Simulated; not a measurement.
# YP, a composed functional: a self-consistent calculation at fixed positions

Program: an electronic-structure code (development build), plane waves with its own PAW datasets. The cell is a known structure type with other elements put in, at an estimated volume. It was generated, and needn't be a real material.

## Input

Lengths are in Å, energies in eV and positions fractional. Keys for the starting density, mixing and convergence are left out.

```yaml
crystal:
  lattice:
    - [3.487824, 0.0, 0.0]
    - [0.0, 3.487824, 0.0]
    - [0.0, 0.0, 3.487824]
  atoms:
    - { symbol: "Y", position: [0.5, 0.5, 0.5] }
    - { symbol: P, position: [0.0, 0.0, 0.0] }
kpoints:
  mp_grid: { grid: [5, 5, 5], shift: [0.5, 0.5, 0.5] }
magnetization:
  spin_polarized: false
scf:
  occupations: { method: cold, width: 0.1871 }
  lower_state_search: "off"
hamiltonian:
  pseudopotentials: { kind: paw }
  xc: { exchange: rpbe, correlation: pbe }
basis:
  ecutwfc: 420
```

## Result

- Free energy: -4616.5577 eV per cell, -2308.2789 eV per atom (its zero depends on the PAW datasets)
- Energy extrapolated to zero smearing: -4616.5600 eV per cell
- Valence electrons: 16
- k-points at the start of the run: 10
- Spin: not polarised

Electrons near each atom are the smooth valence density's integral over a sphere (radii in Å: Y 1.40, P 1.39). The spheres may overlap, only waves up to 11 Å⁻¹ are summed, and the values aren't ionic charges.

| Atom | Electrons |
|---|---|
| Y 1 | 8.85 |
| P 2 | 4.53 |

Long-wave Fourier components of the smooth valence density, as its integral over the cell times exp(-iG·r), in electrons:

| h k l | d, Å | Re | Im |
|---|---|---|---|
| 0 0 1 | 3.488 | -3.64 | 0.00 |
| 0 1 0 | 3.488 | -3.64 | 0.00 |
| 1 0 0 | 3.488 | -3.64 | 0.00 |
| 0 1 1 | 2.466 | 5.07 | 0.00 |
| 0 1 -1 | 2.466 | 5.07 | 0.00 |
| 1 0 1 | 2.466 | 5.07 | 0.00 |
| 1 0 -1 | 2.466 | 5.07 | 0.00 |
| 1 1 0 | 2.466 | 5.07 | 0.00 |
| 1 -1 0 | 2.466 | 5.07 | 0.00 |
| 1 1 1 | 2.014 | -2.71 | 0.00 |
| 1 1 -1 | 2.014 | -2.71 | 0.00 |
| 1 -1 1 | 2.014 | -2.71 | 0.00 |
| 1 -1 -1 | 2.014 | -2.71 | 0.00 |
| 0 0 2 | 1.744 | 1.95 | 0.00 |

This state isn't known to be the ground state.
